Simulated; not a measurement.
# Rb2O6N2, PBE: a self-consistent calculation at fixed positions

Program: an electronic-structure code (development build), plane waves with its own PAW datasets. The cell is strained, with displaced atoms. It was generated, and needn't be a real material.

## Input

Lengths are in Å, energies in eV and positions fractional. Keys for the starting density, mixing and convergence are left out.

```yaml
crystal:
  lattice:
    - [5.721004, -0.009318, -0.037863]
    - [-0.008519, 5.108639, -0.046277]
    - [-0.032057, -0.042856, 4.722393]
  atoms:
    - { symbol: Rb, position: [0.02148, 0.506485, 0.581579] }
    - { symbol: Rb, position: [0.491489, 0.984334, 0.416469] }
    - { symbol: O, position: [0.003401, 0.025656, 0.265229] }
    - { symbol: O, position: [0.524929, 0.519543, 0.723199] }
    - { symbol: O, position: [0.198408, 0.003603, 0.860035] }
    - { symbol: O, position: [0.803073, 0.985067, 0.872388] }
    - { symbol: O, position: [0.694183, 0.491249, 0.155207] }
    - { symbol: O, position: [0.31392, 0.533943, 0.144585] }
    - { symbol: "N", position: [0.008541, 0.003041, 0.012567] }
    - { symbol: "N", position: [0.503747, 0.488491, 0.003625] }
kpoints:
  mp_grid: { grid: [3, 4, 4], shift: [0.5, 0.5, 0.0] }
magnetization:
  spin_polarized: false
scf:
  occupations: { method: methfessel_paxton, width: 0.0549 }
  lower_state_search: "off"
hamiltonian:
  pseudopotentials: { kind: paw }
  xc: pbe
basis:
  ecutwfc: 420
```

## Result

- Free energy: -10701.0443 eV per cell, -1070.1044 eV per atom (its zero depends on the PAW datasets)
- Energy extrapolated to zero smearing: -10701.0443 eV per cell
- Valence electrons: 64
- k-points at the start of the run: 24
- Spin: not polarised

Electrons near each atom are the smooth valence density's integral over a sphere (radii in Å: Rb 1.40, O 0.95, N 1.02). The spheres may overlap, only waves up to 11 Å⁻¹ are summed, and the values aren't ionic charges.

| Atom | Electrons |
|---|---|
| Rb 1 | 7.49 |
| Rb 2 | 7.50 |
| O 3 | 6.10 |
| O 4 | 5.78 |
| O 5 | 5.86 |
| O 6 | 5.80 |
| O 7 | 5.88 |
| O 8 | 5.87 |
| N 9 | 6.49 |
| N 10 | 6.16 |

Long-wave Fourier components of the smooth valence density, as the integral over the cell of the density times exp(-iG·r), in electrons:

| h k l | d, Å | Re | Im |
|---|---|---|---|
| 1 0 0 | 5.721 | -0.52 | -0.56 |
| 0 1 0 | 5.108 | 0.07 | 1.58 |
| 0 0 1 | 4.721 | 8.76 | -1.11 |
| 1 -1 0 | 3.817 | 12.2 | 0.81 |
| 1 1 0 | 3.804 | 13.5 | -2.64 |
| 1 0 -1 | 3.666 | 0.49 | 0.10 |
| 1 0 1 | 3.618 | 0.14 | 1.29 |
| 0 1 -1 | 3.499 | 2.13 | -0.47 |
| 0 1 1 | 3.436 | 0.30 | 0.15 |
| 1 1 -1 | 2.995 | 16.4 | 2.39 |
| 1 -1 1 | 2.975 | 16.0 | 0.06 |
| 1 -1 -1 | 2.962 | 14.1 | -0.99 |
| 1 1 1 | 2.930 | 14.8 | -1.65 |
| 2 0 0 | 2.860 | 8.26 | -2.13 |

This state isn't known to be the ground state.
